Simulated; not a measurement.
# Ru2Sb2Se2, PBE: a self-consistent calculation at fixed positions

Program: an electronic-structure code (development build), plane waves with its own PAW datasets. The cell is a known structure type with other elements put in, at an estimated volume. It was generated, and needn't be a real material.

## Input

Lengths are in Å, energies in eV and positions fractional. Keys for the starting density, mixing and convergence are left out.

```yaml
crystal:
  lattice:
    - [5.045631, 0.0, 0.0]
    - [0.0, 6.059313, 0.0]
    - [0.0, 0.0, 3.735817]
  atoms:
    - { symbol: Ru, position: [0.2806, 0.0, 0.0] }
    - { symbol: Ru, position: [0.7194, 0.5, 0.5] }
    - { symbol: Sb, position: [0.0412, 0.374, 0.0] }
    - { symbol: Sb, position: [0.9588, 0.874, 0.5] }
    - { symbol: Se, position: [0.454, 0.6337, 0.0] }
    - { symbol: Se, position: [0.546, 0.1337, 0.5] }
kpoints:
  mp_grid: { grid: [4, 3, 5], shift: [0.0, 0.5, 0.0] }
magnetization:
  spin_polarized: false
scf:
  occupations: { method: fermi_dirac }
  lower_state_search: "off"
hamiltonian:
  pseudopotentials: { kind: paw }
  xc: pbe
basis:
  ecutwfc: 420
```

## Result

- Free energy: -35665.5152 eV per cell, -5944.2525 eV per atom (its zero depends on the PAW datasets)
- Energy extrapolated to zero smearing: -35665.4633 eV per cell
- Valence electrons: 94
- k-points at the start of the run: 18
- Spin: not polarised

Electrons near each atom are the smooth valence density's integral over a sphere (radii in Å: Ru 1.40, Sb 1.40, Se 1.40). The spheres may overlap, only waves up to 11 Å⁻¹ are summed, and the values aren't ionic charges.

| Atom | Electrons |
|---|---|
| Ru 1 | 15.56 |
| Ru 2 | 15.56 |
| Sb 3 | 13.29 |
| Sb 4 | 13.29 |
| Se 5 | 15.37 |
| Se 6 | 15.37 |

Long-wave Fourier components of the smooth valence density, as the integral over the cell of the density times exp(-iG·r), in electrons:

| h k l | d, Å | Re | Im |
|---|---|---|---|
| 1 0 0 | 5.046 | -7.92 | 0.00 |
| 1 1 0 | 3.877 | 1.38 | -14.5 |
| 1 -1 0 | 3.877 | -1.38 | -14.5 |
| 0 1 1 | 3.180 | -7.59 | 3.52 |
| 0 1 -1 | 3.180 | -7.59 | 3.52 |
| 0 2 0 | 3.030 | 16.9 | -3.84 |
| 1 0 1 | 3.002 | 0.00 | -29.8 |
| 1 0 -1 | 3.002 | 0.00 | -29.8 |
| 1 1 1 | 2.690 | -1.30 | -25.4 |
| 1 1 -1 | 2.690 | -1.30 | -25.4 |
| 1 -1 1 | 2.690 | -1.30 | 25.4 |
| 1 -1 -1 | 2.690 | -1.30 | 25.4 |
| 1 2 0 | 2.597 | -1.26 | 33.7 |
| 1 -2 0 | 2.597 | -1.26 | -33.7 |

This state isn't known to be the ground state.
